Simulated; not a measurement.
# DyNiIn, PBE: a self-consistent calculation at fixed positions

Program: an electronic-structure code (development build), plane waves with its own PAW datasets. The cell is a known structure type with other elements put in, at an estimated volume. It was generated, and needn't be a real material.

## Input

Lengths are in Å, energies in eV and positions fractional. Keys for the starting density, mixing and convergence are left out.

```yaml
crystal:
  lattice:
    - [0.0, 3.108445, 3.108445]
    - [3.108445, 0.0, 3.108445]
    - [3.108445, 3.108445, 0.0]
  atoms:
    - { symbol: Dy, position: [0.5, 0.5, 0.5] }
    - { symbol: Ni, position: [0.25, 0.25, 0.25] }
    - { symbol: In, position: [0.0, 0.0, 0.0] }
kpoints:
  mp_grid: { grid: [5, 5, 5], shift: [0.0, 0.0, 0.0] }
magnetization:
  spin_polarized: false
scf:
  occupations: { method: gaussian, width: 0.0701 }
  lower_state_search: "off"
hamiltonian:
  pseudopotentials: { kind: paw }
  xc: pbe
basis:
  ecutwfc: 420
```

## Result

- Free energy: -22039.6957 eV per cell, -7346.5652 eV per atom (its zero depends on the PAW datasets)
- Energy extrapolated to zero smearing: -22039.6421 eV per cell
- Valence electrons: 51
- k-points at the start of the run: 10
- Spin: not polarised

Electrons near each atom are the smooth valence density's integral over a sphere (radii in Å: Dy 1.40, Ni 1.38, In 1.40). The spheres may overlap, only waves up to 11 Å⁻¹ are summed, and the values aren't ionic charges.

| Atom | Electrons |
|---|---|
| Dy 1 | 18.04 |
| Ni 2 | 17.82 |
| In 3 | 11.64 |

Long-wave Fourier components of the smooth valence density, as the integral over the cell of the density times exp(-iG·r), in electrons:

| h k l | d, Å | Re | Im |
|---|---|---|---|
| 0 1 0 | 3.589 | -5.49 | -14.7 |
| 1 0 0 | 3.589 | -5.49 | -14.7 |
| 1 1 1 | 3.589 | -5.49 | 14.7 |
| 0 0 1 | 3.589 | -5.49 | -14.7 |
| 0 1 1 | 3.108 | 6.88 | 0.00 |
| 1 0 1 | 3.108 | 6.88 | 0.00 |
| 1 1 0 | 3.108 | 6.88 | 0.00 |
| 1 2 1 | 2.198 | 26.3 | 0.00 |
| 2 1 1 | 2.198 | 26.3 | 0.00 |
| 0 1 -1 | 2.198 | 26.3 | 0.00 |
| 1 0 -1 | 2.198 | 26.3 | 0.00 |
| 1 1 2 | 2.198 | 26.3 | 0.00 |
| 1 -1 0 | 2.198 | 26.3 | 0.00 |
| 0 2 1 | 1.875 | -3.69 | 9.83 |

This state isn't known to be the ground state. Spin polarisation was switched off, and a magnetic state may lie much lower.
